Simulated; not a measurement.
# O8TaRb3, PBE: a self-consistent calculation at fixed positions

Program: an electronic-structure code (development build), plane waves with its own PAW datasets. The cell is strained, with displaced atoms. It was generated, and needn't be a real material.

## Input

Lengths are in Å, energies in eV and positions fractional. Keys for the starting density, mixing and convergence are left out.

```yaml
crystal:
  lattice:
    - [-3.530024, 3.517137, 3.89769]
    - [3.6187, -3.469697, 3.933765]
    - [3.557335, 3.497007, -3.856187]
  atoms:
    - { symbol: O, position: [0.34535, 0.348606, 0.2775] }
    - { symbol: O, position: [0.662776, 0.928733, 0.98984] }
    - { symbol: O, position: [0.043282, 0.065305, 0.712523] }
    - { symbol: O, position: [0.929641, 0.660554, 0.008634] }
    - { symbol: Ta, position: [0.016638, 0.016974, 0.015438] }
    - { symbol: Rb, position: [0.497154, 0.500397, 0.004186] }
    - { symbol: O, position: [0.263848, 0.273626, 0.420711] }
    - { symbol: O, position: [0.733259, 0.161167, 0.996096] }
    - { symbol: O, position: [0.837398, 0.827964, 0.558374] }
    - { symbol: O, position: [0.152114, 0.725511, 0.995645] }
    - { symbol: Rb, position: [0.745482, 0.243792, 0.481877] }
    - { symbol: Rb, position: [0.243651, 0.746465, 0.500085] }
kpoints:
  mp_grid: { grid: [4, 4, 4], shift: [0.0, 0.5, 0.5] }
magnetization:
  spin_polarized: false
scf:
  occupations: { method: fermi_dirac }
  lower_state_search: "off"
hamiltonian:
  pseudopotentials: { kind: paw }
  xc: pbe
basis:
  ecutwfc: 420
```

## Result

- Free energy: -24269.0640 eV per cell, -2022.4220 eV per atom (its zero depends on the PAW datasets)
- Energy extrapolated to zero smearing: -24269.0640 eV per cell
- Valence electrons: 88
- k-points at the start of the run: 32
- Spin: not polarised

Electrons near each atom are the smooth valence density's integral over a sphere (radii in Å: O 0.95, Ta 1.40, Rb 1.40). The spheres may overlap, only waves up to 11 Å⁻¹ are summed, and the values aren't ionic charges.

| Atom | Electrons |
|---|---|
| O 1 | 5.87 |
| O 2 | 5.76 |
| O 3 | 5.79 |
| O 4 | 5.75 |
| Ta 5 | 11.31 |
| Rb 6 | 7.51 |
| O 7 | 5.83 |
| O 8 | 5.72 |
| O 9 | 5.73 |
| O 10 | 5.73 |
| Rb 11 | 7.51 |
| Rb 12 | 7.51 |

Long-wave Fourier components of the smooth valence density, as the integral over the cell of the density times exp(-iG·r), in electrons:

| h k l | d, Å | Re | Im |
|---|---|---|---|
| 0 1 0 | 5.349 | 10.8 | -0.40 |
| 1 0 0 | 5.255 | 12.4 | 0.16 |
| 1 0 -1 | 5.232 | 11.4 | 0.11 |
| 0 1 -1 | 5.194 | 11.9 | -0.88 |
| 0 0 1 | 5.034 | 12.7 | -2.19 |
| 1 -1 0 | 4.997 | 13.7 | 0.94 |
| 1 1 -1 | 3.915 | 1.25 | -0.97 |
| 1 -1 -1 | 3.587 | 3.31 | 1.16 |
| 1 -1 1 | 3.507 | 1.40 | -1.19 |
| 1 1 0 | 3.127 | 14.1 | 16.1 |
| 0 2 -1 | 3.092 | 13.4 | -16.5 |
| 2 0 -1 | 3.071 | 13.5 | -16.5 |
| 1 1 -2 | 3.055 | 14.1 | 16.0 |
| 0 1 1 | 2.991 | -2.15 | 13.9 |

This state isn't known to be the ground state.
